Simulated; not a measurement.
# Ag2AsKO4, a composed functional: a self-consistent calculation at fixed positions

Program: an electronic-structure code (development build), plane waves with its own PAW datasets. The cell is strained, with displaced atoms. It was generated, and needn't be a real material.

## Input

Lengths are in Å, energies in eV and positions fractional. Keys for the starting density, mixing and convergence are left out.

```yaml
crystal:
  lattice:
    - [-2.988342, 2.985506, 3.586478]
    - [2.986967, -2.984248, 3.584284]
    - [2.988997, 2.984904, -3.58543]
  atoms:
    - { symbol: Ag, position: [0.264779, 0.769351, 0.506433] }
    - { symbol: Ag, position: [0.758774, 0.236714, 0.511602] }
    - { symbol: As, position: [0.009383, 0.020697, 0.028349] }
    - { symbol: K, position: [0.514541, 0.523839, 0.00413] }
    - { symbol: O, position: [0.029022, 0.73398, 0.983908] }
    - { symbol: O, position: [0.346901, 0.283977, 0.356917] }
    - { symbol: O, position: [0.735588, 0.026601, 0.012943] }
    - { symbol: O, position: [0.976957, 0.958855, 0.682788] }
kpoints:
  mp_grid: { grid: [4, 4, 4], shift: [0.0, 0.0, 0.0] }
magnetization:
  spin_polarized: false
scf:
  occupations: { method: cold, width: 0.1553 }
  lower_state_search: "off"
hamiltonian:
  pseudopotentials: { kind: paw }
  xc: { exchange: rpw86, correlation: pbe }
basis:
  ecutwfc: 420
```

## Result

- Free energy: -24005.6379 eV per cell, -3000.7047 eV per atom (its zero depends on the PAW datasets)
- Energy extrapolated to zero smearing: -24005.6379 eV per cell
- Valence electrons: 86
- k-points at the start of the run: 36
- Spin: not polarised

Electrons near each atom are the smooth valence density's integral over a sphere (radii in Å: Ag 1.40, As 1.40, K 1.40, O 0.95). The spheres may overlap, only waves up to 11 Å⁻¹ are summed, and the values aren't ionic charges.

| Atom | Electrons |
|---|---|
| Ag 1 | 17.82 |
| Ag 2 | 17.93 |
| As 3 | 18.28 |
| K 4 | 7.84 |
| O 5 | 5.97 |
| O 6 | 5.72 |
| O 7 | 6.04 |
| O 8 | 5.72 |

Long-wave Fourier components of the smooth valence density, as its integral over the cell times exp(-iG·r), in electrons:

| h k l | d, Å | Re | Im |
|---|---|---|---|
| 1 0 -1 | 4.592 | 14.5 | 0.74 |
| 0 1 0 | 4.590 | 17.4 | 0.01 |
| 1 0 0 | 4.589 | 11.8 | 0.70 |
| 0 1 -1 | 4.587 | 11.0 | 3.31 |
| 0 0 1 | 4.224 | -7.45 | 0.31 |
| 1 -1 0 | 4.223 | -4.98 | 0.24 |
| 1 1 -1 | 3.585 | -11.4 | -0.32 |
| 1 -1 -1 | 2.988 | 32.9 | 3.30 |
| 1 -1 1 | 2.985 | 32.8 | -1.60 |
| 2 0 -1 | 2.734 | 34.2 | -13.2 |
| 1 1 -2 | 2.733 | 37.5 | 13.4 |
| 1 1 0 | 2.733 | 38.5 | 8.29 |
| 0 2 -1 | 2.732 | 37.9 | -11.3 |
| 1 0 -2 | 2.504 | 0.07 | 10.5 |

This state isn't known to be the ground state.
